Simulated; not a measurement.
# V2Sb2Sr, HSE06: a self-consistent calculation at fixed positions

Program: an electronic-structure code (development build), plane waves with its own PAW datasets. The cell is a known structure type with other elements put in, at an estimated volume. It was generated, and needn't be a real material.

## Input

Lengths are in Å, energies in eV and positions fractional. Keys for the starting density, mixing and convergence are left out.

```yaml
crystal:
  lattice:
    - [4.573605, 0.0, 0.0]
    - [-2.286803, 3.960859, 0.0]
    - [0.0, 0.0, 7.619432]
  atoms:
    - { symbol: V, position: [0.3333, 0.6667, 0.6286], spin: 2.0 }
    - { symbol: V, position: [0.6667, 0.3333, 0.3714], spin: -2.0 }
    - { symbol: Sb, position: [0.3333, 0.6667, 0.2571] }
    - { symbol: Sb, position: [0.6667, 0.3333, 0.7429] }
    - { symbol: Sr, position: [0.0, 0.0, 0.0] }
kpoints:
  mp_grid: { grid: [3, 3, 1], shift: [0, 0, 0] }
magnetization:
  spin_polarized: true
scf:
  occupations: { method: cold, width: 0.0122 }
hamiltonian:
  pseudopotentials: { kind: paw }
  xc: hse06
basis:
  ecutwfc: 420
```

## Result

The hybrid ran on the mesh above. Its free energy and density were then corrected to a 5×5×3 mesh, by adding the change that a PBE run showed between the two meshes.

- Free energy: -22349.1434 eV per cell, -4469.8287 eV per atom (its zero depends on the PAW datasets)
- Valence electrons: 66
- k-points at the start of the run: 4
- Spin: collinear
- Total spin moment of the cell: about 0.0 μB

Electrons near each atom are the smooth valence density's integral over a sphere (radii in Å: V 1.40, Sb 1.40, Sr 1.40). The spheres may overlap, only waves up to 11 Å⁻¹ are summed, and the values aren't ionic charges. The spin moments are the program's own, from other spheres that don't overlap.

| Atom | Electrons | Spin moment, μB |
|---|---|---|
| V 1 | 11.80 | 2.47 |
| V 2 | 11.81 | -2.59 |
| Sb 3 | 13.34 | 0.05 |
| Sb 4 | 13.36 | -0.03 |
| Sr 5 | 8.04 | 0.00 |

Long-wave Fourier components of the smooth valence density, as its integral over the cell times exp(-iG·r), in electrons:

| h k l | d, Å | Re | Im |
|---|---|---|---|
| 0 0 1 | 7.619 | -9.11 | -0.01 |
| 1 0 0 | 3.961 | -14.7 | 0.01 |
| 0 1 0 | 3.961 | -14.7 | -0.01 |
| 1 -1 0 | 3.961 | -14.7 | -0.01 |
| 0 0 2 | 3.810 | -16.3 | 0.04 |
| 1 0 1 | 3.514 | 6.27 | 0.00 |
| 1 0 -1 | 3.514 | 18.2 | 0.02 |
| 0 1 1 | 3.514 | 18.2 | -0.02 |
| 0 1 -1 | 3.514 | 6.27 | 0.00 |
| 1 -1 1 | 3.514 | 18.1 | -0.02 |
| 1 -1 -1 | 3.514 | 6.27 | 0.00 |
| 0 1 2 | 2.746 | 24.8 | 0.01 |
| 0 1 -2 | 2.746 | 0.51 | 0.00 |
| 1 0 2 | 2.746 | 0.51 | 0.00 |

This state isn't known to be the ground state.
